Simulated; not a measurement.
# OCClH, a composed functional: a self-consistent calculation at fixed positions

Program: an electronic-structure code (development build), plane waves with its own PAW datasets. The system is an isolated atom, molecule or cluster in a periodic box.

## Input

Lengths are in Å, energies in eV and positions fractional. Keys for the starting density, mixing and convergence are left out.

```yaml
crystal:
  lattice:
    - [8.821583, 0.0, 0.0]
    - [0.0, 9.751687, 0.0]
    - [0.0, 0.0, 10.50883]
  atoms:
    - { symbol: O, position: [0.545795222, 0.410883272, 0.43928329] }
    - { symbol: C, position: [0.488495984, 0.527920438, 0.460458634] }
    - { symbol: Cl, position: [0.454204778, 0.580521021, 0.618720178] }
    - { symbol: H, position: [0.457951434, 0.589116728, 0.381279822] }
kpoints:
  mp_grid: { grid: [1, 1, 1], shift: [0.0, 0.0, 0.0] }
magnetization:
  spin_polarized: false
scf:
  occupations: { method: fermi_dirac, width: 0.0552 }
  lower_state_search: "off"
hamiltonian:
  pseudopotentials: { kind: paw }
  xc: { exchange: r2scan, correlation: pbe }
basis:
  ecutwfc: 500
```

## Result

- Free energy: -1918.9538 eV per cell, -479.7385 eV per atom (its zero depends on the PAW datasets)
- Energy extrapolated to zero smearing: -1918.9538 eV per cell
- Valence electrons: 18
- k-points at the start of the run: 1
- Spin: not polarised

Electrons near each atom are the smooth valence density's integral over a sphere (radii in Å: O 0.95, C 1.06, Cl 1.28, H 0.66). The spheres may overlap, only waves up to 11 Å⁻¹ are summed, and the values aren't ionic charges.

| Atom | Electrons |
|---|---|
| O 1 | 5.85 |
| C 2 | 4.74 |
| Cl 3 | 6.35 |
| H 4 | 0.91 |

Long-wave Fourier components of the smooth valence density, as its integral over the cell times exp(-iG·r), in electrons:

| h k l | d, Å | Re | Im |
|---|---|---|---|
| 0 0 1 | 10.509 | -14.7 | 0.79 |
| 0 1 0 | 9.752 | -15.1 | 1.02 |
| 1 0 0 | 8.822 | -16.3 | -0.59 |
| 0 1 1 | 7.148 | 9.59 | -0.75 |
| 0 1 -1 | 7.148 | 15.1 | 0.30 |
| 1 0 1 | 6.757 | 14.9 | -0.39 |
| 1 0 -1 | 6.757 | 11.8 | 0.67 |
| 1 1 0 | 6.542 | 15.6 | -0.32 |
| 1 -1 0 | 6.542 | 11.8 | 1.33 |
| 1 1 1 | 5.554 | -11.6 | 0.44 |
| 1 1 -1 | 5.554 | -13.9 | -0.46 |
| 1 -1 1 | 5.554 | -13.5 | -0.07 |
| 1 -1 -1 | 5.554 | -5.98 | -0.47 |
| 0 0 2 | 5.254 | 7.28 | 0.48 |

This state isn't known to be the ground state.
